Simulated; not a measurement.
# Co2ScSn, PBE with spin-orbit coupling: a self-consistent calculation at fixed positions

Program: an electronic-structure code (development build), plane waves with its own PAW datasets. The cell is strained, with displaced atoms. It was generated, and needn't be a real material.

## Input

Lengths are in Å, energies in eV and positions fractional. Keys for the starting density, mixing and convergence are left out.

```yaml
crystal:
  lattice:
    - [8.0e-05, 3.13033, 3.130403]
    - [3.130498, 0.000117, 3.130366]
    - [3.130577, 3.130371, 3.8e-05]
  atoms:
    - { symbol: Co, position: [0.220033, 0.291735, 0.288252], spin: 3, spin_axis: [2.0e-05, 0.7071, 0.70712] }
    - { symbol: Co, position: [0.708223, 0.765705, 0.711979], spin: 3, spin_axis: [2.0e-05, 0.7071, 0.70712] }
    - { symbol: Sc, position: [0.480312, 0.467914, 0.532902] }
    - { symbol: Sn, position: [0.967238, 0.023254, 0.00242] }
kpoints:
  mp_grid: { grid: [5, 5, 5], shift: [0.0, 0.0, 0.0] }
magnetization:
  noncollinear: true
  spin_orbit: true
scf:
  occupations: { method: methfessel_paxton, width: 0.0285 }
hamiltonian:
  pseudopotentials: { kind: paw_fr }
  xc: pbe
basis:
  ecutwfc: 420
```

## Result

- Free energy: -18416.1154 eV per cell, -4604.0289 eV per atom (its zero depends on the PAW datasets)
- Energy extrapolated to zero smearing: -18416.1155 eV per cell
- Valence electrons: 59
- k-points at the start of the run: 125
- Spin: spinor wavefunctions
- Total spin moment of the cell: about (-0.7, 0.3, 0.9) μB

Electrons near each atom are the smooth valence density's integral over a sphere (radii in Å: Co 1.39, Sc 1.40, Sn 1.40). The spheres may overlap, only waves up to 11 Å⁻¹ are summed, and the values aren't ionic charges. The spin moments are the program's own, under a smooth weight round each atom that overlaps its neighbours', so an atom can show some of a neighbour's spin and they needn't add up to the total.

| Atom | Electrons | Spin moment (x, y, z), μB |
|---|---|---|
| Co 1 | 16.75 | -0.39, 0.15, 0.51 |
| Co 2 | 16.74 | -0.39, 0.15, 0.51 |
| Sc 3 | 9.87 | 0.07, -0.03, -0.09 |
| Sn 4 | 12.54 | 0.01, 0.00, -0.01 |

Long-wave Fourier components of the smooth valence density, as the integral over the cell of the density times exp(-iG·r), in electrons:

| h k l | d, Å | Re | Im |
|---|---|---|---|
| 1 1 1 | 3.615 | 11.8 | -0.03 |
| 0 0 1 | 3.615 | -4.34 | 1.38 |
| 1 0 0 | 3.615 | 0.94 | 0.80 |
| 0 1 0 | 3.615 | -0.08 | -2.46 |
| 0 1 1 | 3.131 | -9.14 | 3.04 |
| 1 1 0 | 3.130 | -10.9 | 1.48 |
| 1 0 1 | 3.130 | -9.33 | -4.50 |
| 1 1 2 | 2.214 | 27.6 | 0.51 |
| 1 2 1 | 2.213 | 28.8 | -1.71 |
| 1 0 -1 | 2.213 | 30.0 | 7.37 |
| 2 1 1 | 2.213 | 28.6 | 7.67 |
| 1 -1 0 | 2.213 | 29.3 | 9.89 |
| 0 1 -1 | 2.213 | 30.3 | -2.60 |
| 1 2 2 | 1.888 | -10.2 | 0.58 |

This state isn't known to be the ground state.
